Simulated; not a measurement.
# Cs2Cu2Si2, HSE06: a self-consistent calculation at fixed positions

Program: an electronic-structure code (development build), plane waves with its own PAW datasets. The cell is a known structure type with other elements put in, at an estimated volume. It was generated, and needn't be a real material.

## Input

Lengths are in Å, energies in eV and positions fractional. Keys for the starting density, mixing and convergence are left out.

```yaml
crystal:
  lattice:
    - [4.601081, 0.0, 0.0]
    - [-2.30054, 3.984656, 0.0]
    - [0.0, 0.0, 8.548611]
  atoms:
    - { symbol: Cs, position: [0.0, 0.0, 0.0] }
    - { symbol: Cs, position: [0.0, 0.0, 0.5] }
    - { symbol: Cu, position: [0.3333, 0.6667, 0.25], spin: 1.0 }
    - { symbol: Cu, position: [0.6666, 0.3333, 0.75], spin: -1.0 }
    - { symbol: Si, position: [0.3333, 0.6667, 0.75] }
    - { symbol: Si, position: [0.6666, 0.3333, 0.25] }
kpoints:
  mp_grid: { grid: [5, 5, 2], shift: [0, 0, 0] }
magnetization:
  spin_polarized: true
scf:
  occupations: { method: fermi_dirac, width: 0.0177 }
hamiltonian:
  pseudopotentials: { kind: paw }
  xc: hse06
basis:
  ecutwfc: 420
```

## Result

- Free energy: -25867.9458 eV per cell, -4311.3243 eV per atom (its zero depends on the PAW datasets)
- Energy extrapolated to zero smearing: -25867.9440 eV per cell
- Valence electrons: 64
- k-points at the start of the run: 26
- Spin: collinear
- Total spin moment of the cell: about 0.0 μB

Electrons near each atom are the smooth valence density's integral over a sphere (radii in Å: Cs 1.40, Cu 1.40, Si 1.40). The spheres may overlap, only waves up to 11 Å⁻¹ are summed, and the values aren't ionic charges. The spin moments are the program's own, from other spheres that don't overlap.

| Atom | Electrons | Spin moment, μB |
|---|---|---|
| Cs 1 | 6.72 | 0.00 |
| Cs 2 | 6.72 | 0.00 |
| Cu 3 | 18.30 | 0.02 |
| Cu 4 | 18.30 | -0.02 |
| Si 5 | 2.98 | -0.38 |
| Si 6 | 2.98 | 0.38 |

Long-wave Fourier components of the smooth valence density, as its integral over the cell times exp(-iG·r), in electrons:

| h k l | d, Å | Re | Im |
|---|---|---|---|
| 0 0 2 | 4.274 | -27.4 | 0.00 |
| 0 1 0 | 3.985 | -8.79 | 0.00 |
| 1 0 0 | 3.985 | -8.80 | -0.01 |
| 1 -1 0 | 3.985 | -8.80 | -0.01 |
| 0 1 1 | 3.612 | 24.4 | 0.00 |
| 0 1 -1 | 3.612 | -24.4 | 0.00 |
| 1 0 1 | 3.612 | -24.4 | -0.01 |
| 1 0 -1 | 3.612 | 24.4 | 0.01 |
| 1 -1 1 | 3.612 | 24.4 | 0.01 |
| 1 -1 -1 | 3.612 | -24.4 | -0.01 |
| 0 1 2 | 2.915 | 21.0 | 0.00 |
| 0 1 -2 | 2.915 | 21.0 | 0.00 |
| 1 0 2 | 2.915 | 21.0 | 0.00 |
| 1 0 -2 | 2.915 | 21.0 | 0.00 |

This state isn't known to be the ground state.
